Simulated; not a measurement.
# CuF, HSE06: a self-consistent calculation at fixed positions

Program: an electronic-structure code (development build), plane waves with its own PAW datasets. The cell matches entry 9008843 of the Crystallography Open Database, at 1.015 times its volume per atom.

## Input

Lengths are in Å, energies in eV and positions fractional. Keys for the starting density, mixing and convergence are left out.

```yaml
crystal:
  lattice:
    - [0.0, 2.13833749, 2.13833749]
    - [2.13833749, 0.0, 2.13833749]
    - [2.13833749, 2.13833749, 0.0]
  atoms:
    - { symbol: Cu, position: [0.0, 0.0, 0.0], spin: 1.0 }
    - { symbol: F, position: [0.25, 0.25, 0.25] }
kpoints:
  mp_grid: { grid: [4, 4, 4], shift: [0, 0, 0] }
magnetization:
  spin_polarized: true
scf:
  occupations: { method: fermi_dirac }
hamiltonian:
  pseudopotentials: { kind: paw }
  xc: hse06
basis:
  ecutwfc: 420
```

## Result

The hybrid ran on the mesh above. Its free energy and density were then corrected to a 7×7×7 mesh, by adding the change that a PBE run showed between the two meshes.

- Free energy: -7430.3412 eV per cell, -3715.1706 eV per atom (its zero depends on the PAW datasets)
- Valence electrons: 26
- k-points at the start of the run: 8
- Spin: collinear, with every site's spin moment under 0.01 μB

Electrons near each atom are the smooth valence density's integral over a sphere (radii in Å: Cu 1.40, F 0.96). The spheres may overlap, only waves up to 11 Å⁻¹ are summed, and the values aren't ionic charges.

| Atom | Electrons |
|---|---|
| Cu 1 | 19.84 |
| F 2 | 6.92 |

Long-wave Fourier components of the smooth valence density, as its integral over the cell times exp(-iG·r), in electrons:

| h k l | d, Å | Re | Im |
|---|---|---|---|
| 0 0 1 | 2.469 | 13.3 | -4.81 |
| 0 1 0 | 2.469 | 13.3 | -4.81 |
| 1 0 0 | 2.469 | 13.3 | -4.81 |
| 1 1 1 | 2.469 | 13.3 | 4.81 |
| 0 1 1 | 2.138 | 7.86 | 0.00 |
| 1 0 1 | 2.138 | 7.86 | 0.00 |
| 1 1 0 | 2.138 | 7.86 | 0.00 |
| 0 1 -1 | 1.512 | 11.6 | 0.00 |
| 1 0 -1 | 1.512 | 11.6 | 0.00 |
| 1 1 2 | 1.512 | 11.6 | 0.00 |
| 1 -1 0 | 1.512 | 11.6 | 0.00 |
| 1 2 1 | 1.512 | 11.6 | 0.00 |
| 2 1 1 | 1.512 | 11.6 | 0.00 |
| 0 1 2 | 1.290 | 7.13 | 2.00 |

This state isn't known to be the ground state.
